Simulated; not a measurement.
# Cr2Ca3RbO8, r2SCAN: a self-consistent calculation at fixed positions

Program: an electronic-structure code (development build), plane waves with its own PAW datasets. The cell is a known structure type with other elements put in, at an estimated volume. It was generated, and needn't be a real material.

## Input

Lengths are in Å, energies in eV and positions fractional. Keys for the starting density, mixing and convergence are left out.

```yaml
crystal:
  lattice:
    - [2.926036, 5.068043, 0.0]
    - [-2.926036, 5.068043, 0.0]
    - [0.0, 0.0, 7.514673]
  atoms:
    - { symbol: Cr, position: [0.3333, 0.3334, 0.27344] }
    - { symbol: Cr, position: [0.6667, 0.6666, 0.72656] }
    - { symbol: Ca, position: [0.3333, 0.3334, 0.8326] }
    - { symbol: Ca, position: [0.6667, 0.6666, 0.1674] }
    - { symbol: Ca, position: [0.0, 0.0, 0.5] }
    - { symbol: Rb, position: [0.0, 0.0, 0.0] }
    - { symbol: O, position: [0.3333, 0.3334, 0.4877] }
    - { symbol: O, position: [0.6667, 0.6666, 0.5123] }
    - { symbol: O, position: [0.18136, 0.18134, 0.1972] }
    - { symbol: O, position: [0.6373, 0.18136, 0.1972] }
    - { symbol: O, position: [0.18134, 0.6373, 0.1972] }
    - { symbol: O, position: [0.3627, 0.81866, 0.8028] }
    - { symbol: O, position: [0.81866, 0.81864, 0.8028] }
    - { symbol: O, position: [0.81864, 0.3627, 0.8028] }
kpoints:
  mp_grid: { grid: [4, 4, 3], shift: [0.0, 0.0, 0.5] }
magnetization:
  spin_polarized: false
scf:
  occupations: { method: fermi_dirac, width: 0.0536 }
  lower_state_search: "off"
hamiltonian:
  pseudopotentials: { kind: paw }
  xc: r2scan
basis:
  ecutwfc: 500
```

## Result

- Free energy: -20063.1653 eV per cell, -1433.0832 eV per atom (its zero depends on the PAW datasets)
- Energy extrapolated to zero smearing: -20063.1062 eV per cell
- Valence electrons: 115
- k-points at the start of the run: 17
- Spin: not polarised

Electrons near each atom are the smooth valence density's integral over a sphere (radii in Å: Cr 1.40, Ca 1.40, Rb 1.40, O 0.95). The spheres may overlap, only waves up to 11 Å⁻¹ are summed, and the values aren't ionic charges.

| Atom | Electrons |
|---|---|
| Cr 1 | 17.24 |
| Cr 2 | 17.24 |
| Ca 3 | 8.21 |
| Ca 4 | 8.21 |
| Ca 5 | 8.13 |
| Rb 6 | 7.86 |
| O 7 | 5.77 |
| O 8 | 5.77 |
| O 9 | 5.79 |
| O 10 | 5.79 |
| O 11 | 5.79 |
| O 12 | 5.79 |
| O 13 | 5.79 |
| O 14 | 5.79 |

Long-wave Fourier components of the smooth valence density, as its integral over the cell times exp(-iG·r), in electrons:

| h k l | d, Å | Re | Im |
|---|---|---|---|
| 0 0 1 | 7.515 | 3.72 | 0.00 |
| 0 1 0 | 5.068 | -8.52 | 0.00 |
| 1 0 0 | 5.068 | -8.49 | 0.00 |
| 1 1 0 | 5.068 | -8.49 | 0.00 |
| 0 1 1 | 4.202 | -16.4 | 0.00 |
| 0 1 -1 | 4.202 | 22.9 | 0.00 |
| 1 0 1 | 4.202 | -16.4 | 0.00 |
| 1 0 -1 | 4.202 | 22.9 | 0.00 |
| 1 1 1 | 4.202 | 22.9 | 0.00 |
| 1 1 -1 | 4.202 | -16.4 | 0.00 |
| 0 0 2 | 3.757 | -28.8 | 0.00 |
| 0 1 2 | 3.018 | 23.9 | 0.00 |
| 0 1 -2 | 3.018 | 7.45 | 0.00 |
| 1 0 2 | 3.018 | 23.9 | 0.00 |

This state isn't known to be the ground state.
